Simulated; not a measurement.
# Ir, HSE06: a self-consistent calculation at fixed positions

Program: an electronic-structure code (development build), plane waves with its own PAW datasets. The cell is a known structure type with other elements put in, then strained and with its atoms displaced. It was generated, and needn't be a real material.

## Input

Lengths are in Å, energies in eV and positions fractional. Keys for the starting density, mixing and convergence are left out.

```yaml
crystal:
  lattice:
    - [-0.016011, 1.971093, 1.98796]
    - [2.007989, -0.002478, 1.974428]
    - [1.989678, 1.93925, 0.015833]
  atoms:
    - { symbol: Ir, position: [0.122009, 0.82077, 0.013385] }
kpoints:
  mp_grid: { grid: [5, 5, 5], shift: [0, 0, 0] }
magnetization:
  spin_polarized: false
scf:
  occupations: { method: fermi_dirac, width: 0.0342 }
hamiltonian:
  pseudopotentials: { kind: paw }
  xc: hse06
basis:
  ecutwfc: 420
```

## Result

The hybrid ran on the mesh above. Its free energy and density were then corrected to a 8×8×8 mesh, by adding the change that a PBE run showed between the two meshes.

- Free energy: -11936.7843 eV per cell, -11936.7843 eV per atom (its zero depends on the PAW datasets)
- Valence electrons: 17
- k-points at the start of the run: 63
- Spin: not polarised

Electrons near each atom are the smooth valence density's integral over a sphere (radii in Å: Ir 1.40). The spheres may overlap, only waves up to 11 Å⁻¹ are summed, and the values aren't ionic charges.

| Atom | Electrons |
|---|---|
| Ir 1 | 15.95 |

Long-wave Fourier components of the smooth valence density, as its integral over the cell times exp(-iG·r), in electrons:

| h k l | d, Å | Re | Im |
|---|---|---|---|
| 1 0 0 | 2.308 | 5.13 | -4.94 |
| 0 1 0 | 2.287 | 3.02 | 6.35 |
| 1 1 1 | 2.284 | 6.76 | 1.91 |
| 0 0 1 | 2.259 | 6.89 | -0.58 |
| 0 1 1 | 2.007 | 2.88 | 4.93 |
| 1 1 0 | 1.973 | 5.16 | 1.94 |
| 1 0 1 | 1.956 | 3.58 | -4.08 |
| 1 -1 0 | 1.413 | -0.75 | -2.25 |
| 1 2 1 | 1.408 | 0.40 | 2.33 |
| 1 0 -1 | 1.406 | 1.84 | -1.49 |
| 2 1 1 | 1.400 | 2.03 | -1.09 |
| 1 1 2 | 1.389 | 2.22 | 0.43 |
| 0 1 -1 | 1.379 | 0.78 | 2.06 |
| 1 -1 -1 | 1.212 | -0.30 | -1.25 |

A later search on this cell and these settings reached a state 1.3 meV per atom lower, so the state above isn't the ground state.
